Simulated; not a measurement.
# Ag3P3Ca3, PBE: a self-consistent calculation at fixed positions

Program: an electronic-structure code (development build), plane waves with its own PAW datasets. The cell is a crystal's, with a point defect. It was generated, and needn't be a real material.

## Input

Lengths are in Å, energies in eV and positions fractional. Keys for the starting density, mixing and convergence are left out.

```yaml
crystal:
  lattice:
    - [6.774544, -0.229393, 0.154035]
    - [-3.585932, 6.111746, -0.172634]
    - [0.091262, -0.065414, 4.49517]
  atoms:
    - { symbol: Ag, position: [0.327842, 0.667839, 0.966242] }
    - { symbol: P, position: [0.676561, 0.344015, 0.010283] }
    - { symbol: P, position: [0.244573, 0.984829, 0.987233] }
    - { symbol: Ag, position: [0.75096, 0.767823, 0.005263] }
    - { symbol: Ag, position: [0.004597, 0.25506, 0.99598] }
    - { symbol: Ca, position: [0.584974, 0.990644, 0.524129] }
    - { symbol: Ca, position: [0.408029, 0.384252, 0.474725] }
    - { symbol: Ca, position: [0.988687, 0.565679, 0.486581] }
    - { symbol: P, position: [0.019776, 0.02071, 0.48802] }
kpoints:
  mp_grid: { grid: [3, 3, 4], shift: [0.5, 0.5, 0.0] }
magnetization:
  spin_polarized: false
scf:
  occupations: { method: fermi_dirac }
  lower_state_search: "off"
hamiltonian:
  pseudopotentials: { kind: paw }
  xc: pbe
basis:
  ecutwfc: 420
```

## Result

- Free energy: -30492.0571 eV per cell, -3388.0063 eV per atom (its zero depends on the PAW datasets)
- Energy extrapolated to zero smearing: -30491.9913 eV per cell
- Valence electrons: 102
- k-points at the start of the run: 19
- Spin: not polarised

Electrons near each atom are the smooth valence density's integral over a sphere (radii in Å: Ag 1.40, P 1.39, Ca 1.40). The spheres may overlap, only waves up to 11 Å⁻¹ are summed, and the values aren't ionic charges.

| Atom | Electrons |
|---|---|
| Ag 1 | 18.29 |
| P 2 | 4.45 |
| P 3 | 4.29 |
| Ag 4 | 18.11 |
| Ag 5 | 18.16 |
| Ca 6 | 8.51 |
| Ca 7 | 8.59 |
| Ca 8 | 8.51 |
| P 9 | 4.42 |

Long-wave Fourier components of the smooth valence density, as the integral over the cell of the density times exp(-iG·r), in electrons:

| h k l | d, Å | Re | Im |
|---|---|---|---|
| 1 -1 0 | 6.059 | 3.50 | 25.5 |
| 0 1 0 | 5.985 | -6.99 | 9.57 |
| 1 0 0 | 5.726 | 5.48 | 0.89 |
| 0 0 1 | 4.490 | 28.0 | 2.31 |
| 1 -1 1 | 3.700 | 3.54 | 19.7 |
| 0 1 -1 | 3.642 | -0.45 | 11.0 |
| 1 0 1 | 3.571 | 11.0 | -0.23 |
| 0 1 1 | 3.544 | -5.37 | 12.5 |
| 1 -2 0 | 3.540 | 2.35 | -1.60 |
| 1 -1 -1 | 3.522 | 11.0 | 26.4 |
| 1 0 -1 | 3.497 | 6.09 | 3.07 |
| 2 -1 0 | 3.380 | 6.63 | 16.5 |
| 1 1 0 | 3.341 | -5.75 | -3.87 |
| 2 -2 0 | 3.030 | 4.13 | -9.26 |

This state isn't known to be the ground state.
